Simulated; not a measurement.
# O9Tl2Na2Ca3, PBE: a self-consistent calculation at fixed positions

Program: an electronic-structure code (development build), plane waves with its own PAW datasets. The cell is a known structure type with other elements put in, at an estimated volume. It was generated, and needn't be a real material.

## Input

Lengths are in Å, energies in eV and positions fractional. Keys for the starting density, mixing and convergence are left out.

```yaml
crystal:
  lattice:
    - [2.967623, 5.140074, 0.0]
    - [-2.967623, 5.140074, 0.0]
    - [-2.967623, 1.713354, 8.169051]
  atoms:
    - { symbol: O, position: [0.1574, 0.0548, 0.312] }
    - { symbol: O, position: [0.7878, 0.8454, 0.312] }
    - { symbol: O, position: [0.3668, 0.4758, 0.312] }
    - { symbol: O, position: [0.2122, 0.9452, 0.688] }
    - { symbol: O, position: [0.6332, 0.1546, 0.688] }
    - { symbol: O, position: [0.8426, 0.5242, 0.688] }
    - { symbol: O, position: [0.2617, 0.7383, 0.0] }
    - { symbol: O, position: [0.0, 0.2617, 0.0] }
    - { symbol: O, position: [0.7383, 0.0, 0.0] }
    - { symbol: Tl, position: [0.06481, 0.87038, 0.19443] }
    - { symbol: Tl, position: [0.93519, 0.12962, 0.80557] }
    - { symbol: Na, position: [0.202, 0.596, 0.606] }
    - { symbol: Na, position: [0.798, 0.404, 0.394] }
    - { symbol: Ca, position: [0.36845, 0.2631, 0.10535] }
    - { symbol: Ca, position: [0.63155, 0.7369, 0.89465] }
    - { symbol: Ca, position: [0.5, 0.0, 0.5] }
kpoints:
  mp_grid: { grid: [4, 4, 3], shift: [0.0, 0.0, 0.5] }
magnetization:
  spin_polarized: false
scf:
  occupations: { method: gaussian, width: 0.0132 }
  lower_state_search: "off"
hamiltonian:
  pseudopotentials: { kind: paw }
  xc: pbe
basis:
  ecutwfc: 420
```

## Result

- Free energy: -36414.2169 eV per cell, -2275.8886 eV per atom (its zero depends on the PAW datasets)
- Energy extrapolated to zero smearing: -36414.2164 eV per cell
- Valence electrons: 128
- k-points at the start of the run: 17
- Spin: not polarised

Electrons near each atom are the smooth valence density's integral over a sphere (radii in Å: O 0.95, Tl 1.40, Na 1.40, Ca 1.40). The spheres may overlap, only waves up to 11 Å⁻¹ are summed, and the values aren't ionic charges.

| Atom | Electrons |
|---|---|
| O 1 | 5.59 |
| O 2 | 5.59 |
| O 3 | 5.59 |
| O 4 | 5.59 |
| O 5 | 5.59 |
| O 6 | 5.59 |
| O 7 | 5.56 |
| O 8 | 5.56 |
| O 9 | 5.56 |
| Tl 10 | 11.91 |
| Tl 11 | 11.91 |
| Na 12 | 8.25 |
| Na 13 | 8.25 |
| Ca 14 | 8.50 |
| Ca 15 | 8.50 |
| Ca 16 | 8.49 |

Long-wave Fourier components of the smooth valence density, as its integral over the cell times exp(-iG·r), in electrons:

| h k l | d, Å | Re | Im |
|---|---|---|---|
| 0 0 1 | 8.169 | 3.95 | 0.00 |
| 1 1 0 | 5.031 | 10.7 | 0.00 |
| 0 1 1 | 5.031 | 10.7 | 0.00 |
| 1 0 0 | 5.031 | 10.7 | 0.00 |
| 0 1 0 | 4.740 | 17.2 | 0.00 |
| 1 0 -1 | 4.740 | 17.2 | 0.00 |
| 1 1 1 | 4.740 | 17.2 | 0.00 |
| 0 0 2 | 4.085 | -6.55 | 0.00 |
| 1 1 -1 | 3.938 | -4.33 | 0.00 |
| 0 1 2 | 3.938 | -4.32 | 0.00 |
| 1 0 1 | 3.938 | -4.33 | 0.00 |
| 0 1 -1 | 3.547 | 6.92 | 0.00 |
| 1 0 -2 | 3.547 | 6.92 | 0.00 |
| 1 1 2 | 3.547 | 6.92 | 0.00 |

This state isn't known to be the ground state.
